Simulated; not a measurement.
# C4O8, r2SCAN: a self-consistent calculation at fixed positions

Program: an electronic-structure code (development build), plane waves with its own PAW datasets. The cell is strained, with displaced atoms. It was generated, and needn't be a real material.

## Input

Lengths are in Å, energies in eV and positions fractional. Keys for the starting density, mixing and convergence are left out.

```yaml
crystal:
  lattice:
    - [5.82997686, -0.05438706, 0.09921288]
    - [-0.05438706, 5.47071833, -0.03803278]
    - [0.09921288, -0.03803278, 5.67391333]
  atoms:
    - { symbol: C, position: [0.9874982, 0.99687285, 0.99872589] }
    - { symbol: C, position: [0.49570588, 0.99977738, 0.50187389] }
    - { symbol: C, position: [0.49364194, 0.49723642, 0.00873519] }
    - { symbol: C, position: [0.00884094, 0.50352353, 0.49522581] }
    - { symbol: O, position: [0.11743896, 0.10176678, 0.09543542] }
    - { symbol: O, position: [0.39127936, 0.89701797, 0.60525179] }
    - { symbol: O, position: [0.61013308, 0.39832836, 0.89472151] }
    - { symbol: O, position: [0.89085696, 0.60861475, 0.39340061] }
    - { symbol: O, position: [0.89214574, 0.88969048, 0.89236991] }
    - { symbol: O, position: [0.60110355, 0.11236278, 0.39363966] }
    - { symbol: O, position: [0.39272965, 0.60245386, 0.10422102] }
    - { symbol: O, position: [0.1155978, 0.3990641, 0.60780528] }
kpoints:
  mp_grid: { grid: [3, 4, 3], shift: [0.5, 0.5, 0.0] }
magnetization:
  spin_polarized: false
scf:
  occupations: { method: fermi_dirac }
  lower_state_search: "off"
hamiltonian:
  pseudopotentials: { kind: paw }
  xc: r2scan
basis:
  ecutwfc: 500
```

## Result

- Free energy: -5541.8745 eV per cell, -461.8229 eV per atom (its zero depends on the PAW datasets)
- Energy extrapolated to zero smearing: -5541.8745 eV per cell
- Valence electrons: 64
- k-points at the start of the run: 18
- Spin: not polarised

Electrons near each atom are the smooth valence density's integral over a sphere (radii in Å: C 1.06, O 0.95). The spheres may overlap, only waves up to 11 Å⁻¹ are summed, and the values aren't ionic charges.

| Atom | Electrons |
|---|---|
| C 1 | 7.28 |
| C 2 | 7.63 |
| C 3 | 7.66 |
| C 4 | 6.86 |
| O 5 | 6.19 |
| O 6 | 6.41 |
| O 7 | 6.27 |
| O 8 | 6.19 |
| O 9 | 6.38 |
| O 10 | 6.31 |
| O 11 | 6.47 |
| O 12 | 6.21 |

Long-wave Fourier components of the smooth valence density, as its integral over the cell times exp(-iG·r), in electrons:

| h k l | d, Å | Re | Im |
|---|---|---|---|
| 1 0 0 | 5.827 | -0.56 | -0.68 |
| 0 0 1 | 5.671 | 0.30 | 0.17 |
| 0 1 0 | 5.470 | -0.30 | 0.21 |
| 1 0 1 | 4.135 | 0.33 | 0.72 |
| 1 -1 0 | 4.026 | 0.36 | -1.00 |
| 1 0 -1 | 3.996 | 0.18 | -0.17 |
| 0 1 -1 | 3.963 | 0.07 | -0.32 |
| 1 1 0 | 3.951 | -0.32 | 0.83 |
| 0 1 1 | 3.911 | -0.12 | 0.29 |
| 1 -1 1 | 3.336 | 26.9 | 0.36 |
| 1 1 1 | 3.263 | 26.8 | -0.43 |
| 1 -1 -1 | 3.232 | 27.2 | -0.10 |
| 1 1 -1 | 3.221 | 26.3 | -0.41 |
| 2 0 0 | 2.913 | 14.6 | 0.27 |

This state isn't known to be the ground state.
